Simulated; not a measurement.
# Na12I12, r2SCAN: a self-consistent calculation at fixed positions

Program: an electronic-structure code (development build), plane waves with its own PAW datasets. The cell is a slab in vacuum. It was generated, and needn't be a real material.

## Input

Lengths are in Å, energies in eV and positions fractional. Keys for the starting density, mixing and convergence are left out.

```yaml
crystal:
  lattice:
    - [7.103448, 0.0, 0.0]
    - [-0.212954, 7.340066, 0.0]
    - [0.0, 0.0, 31.132682]
  atoms:
    - { symbol: Na, position: [0.272373, 0.295881, 0.208693] }
    - { symbol: Na, position: [0.31238, 0.359943, 0.444183] }
    - { symbol: Na, position: [0.336682, 0.413992, 0.677534] }
    - { symbol: Na, position: [0.777073, 0.798175, 0.207171] }
    - { symbol: Na, position: [0.798872, 0.872786, 0.440873] }
    - { symbol: Na, position: [0.829559, 0.910003, 0.679077] }
    - { symbol: Na, position: [0.247931, 0.76068, 0.087811] }
    - { symbol: Na, position: [0.286634, 0.836148, 0.323975] }
    - { symbol: Na, position: [0.31271, 0.883555, 0.560241] }
    - { symbol: Na, position: [0.747495, 0.262205, 0.088169] }
    - { symbol: Na, position: [0.802938, 0.320702, 0.320585] }
    - { symbol: Na, position: [0.823351, 0.387649, 0.555845] }
    - { symbol: I, position: [0.523024, 0.535753, 0.147723] }
    - { symbol: I, position: [0.535223, 0.59585, 0.378597] }
    - { symbol: I, position: [0.568451, 0.640013, 0.619252] }
    - { symbol: I, position: [0.481679, 0.999788, 0.032347] }
    - { symbol: I, position: [0.54098, 0.061903, 0.267258] }
    - { symbol: I, position: [0.568824, 0.125117, 0.502369] }
    - { symbol: I, position: [0.002229, 0.514847, 0.031777] }
    - { symbol: I, position: [0.024279, 0.565438, 0.261971] }
    - { symbol: I, position: [0.07239, 0.629587, 0.501257] }
    - { symbol: I, position: [0.014626, 0.057914, 0.147934] }
    - { symbol: I, position: [0.04454, 0.096736, 0.382934] }
    - { symbol: I, position: [0.092984, 0.165577, 0.618803] }
kpoints:
  mp_grid: { grid: [3, 3, 1], shift: [0.0, 0.5, 0.0] }
magnetization:
  spin_polarized: false
scf:
  occupations: { method: fermi_dirac }
  lower_state_search: "off"
hamiltonian:
  pseudopotentials: { kind: paw }
  xc: r2scan
basis:
  ecutwfc: 500
```

## Result

- Free energy: -108228.1538 eV per cell, -4509.5064 eV per atom (its zero depends on the PAW datasets)
- Energy extrapolated to zero smearing: -108228.0250 eV per cell
- Valence electrons: 312
- k-points at the start of the run: 5
- Spin: not polarised

Electrons near each atom are the smooth valence density's integral over a sphere (radii in Å: Na 1.40, I 1.40). The spheres may overlap, only waves up to 11 Å⁻¹ are summed, and the values aren't ionic charges.

| Atom | Electrons |
|---|---|
| Na 1 | 8.17 |
| Na 2 | 8.16 |
| Na 3 | 8.16 |
| Na 4 | 8.18 |
| Na 5 | 8.17 |
| Na 6 | 8.11 |
| Na 7 | 8.20 |
| Na 8 | 8.18 |
| Na 9 | 8.17 |
| Na 10 | 8.17 |
| Na 11 | 8.19 |
| Na 12 | 8.18 |
| I 13 | 15.13 |
| I 14 | 15.13 |
| I 15 | 15.13 |
| I 16 | 15.06 |
| I 17 | 15.14 |
| I 18 | 15.15 |
| I 19 | 15.05 |
| I 20 | 15.15 |
| I 21 | 15.14 |
| I 22 | 15.13 |
| I 23 | 15.14 |
| I 24 | 15.13 |

Long-wave Fourier components of the smooth valence density, as its integral over the cell times exp(-iG·r), in electrons:

| h k l | d, Å | Re | Im |
|---|---|---|---|
| 0 0 1 | 31.133 | -62.0 | -94.0 |
| 0 0 2 | 15.566 | 24.4 | -64.2 |
| 0 0 3 | 10.378 | 17.2 | -2.20 |
| 0 0 4 | 7.783 | -11.9 | -17.2 |
| 0 1 0 | 7.340 | -1.25 | -1.98 |
| 0 1 1 | 7.144 | -1.12 | 0.21 |
| 0 1 -1 | 7.144 | 0.40 | 3.35 |
| 1 0 0 | 7.101 | -0.47 | -2.94 |
| 1 0 1 | 6.923 | 4.32 | -0.71 |
| 1 0 -1 | 6.923 | -1.26 | 2.94 |
| 0 1 2 | 6.639 | -1.33 | 5.33 |
| 0 1 -2 | 6.639 | 2.39 | -3.23 |
| 1 0 2 | 6.460 | -2.37 | -4.17 |
| 1 0 -2 | 6.460 | 1.39 | -4.82 |

This state isn't known to be the ground state.
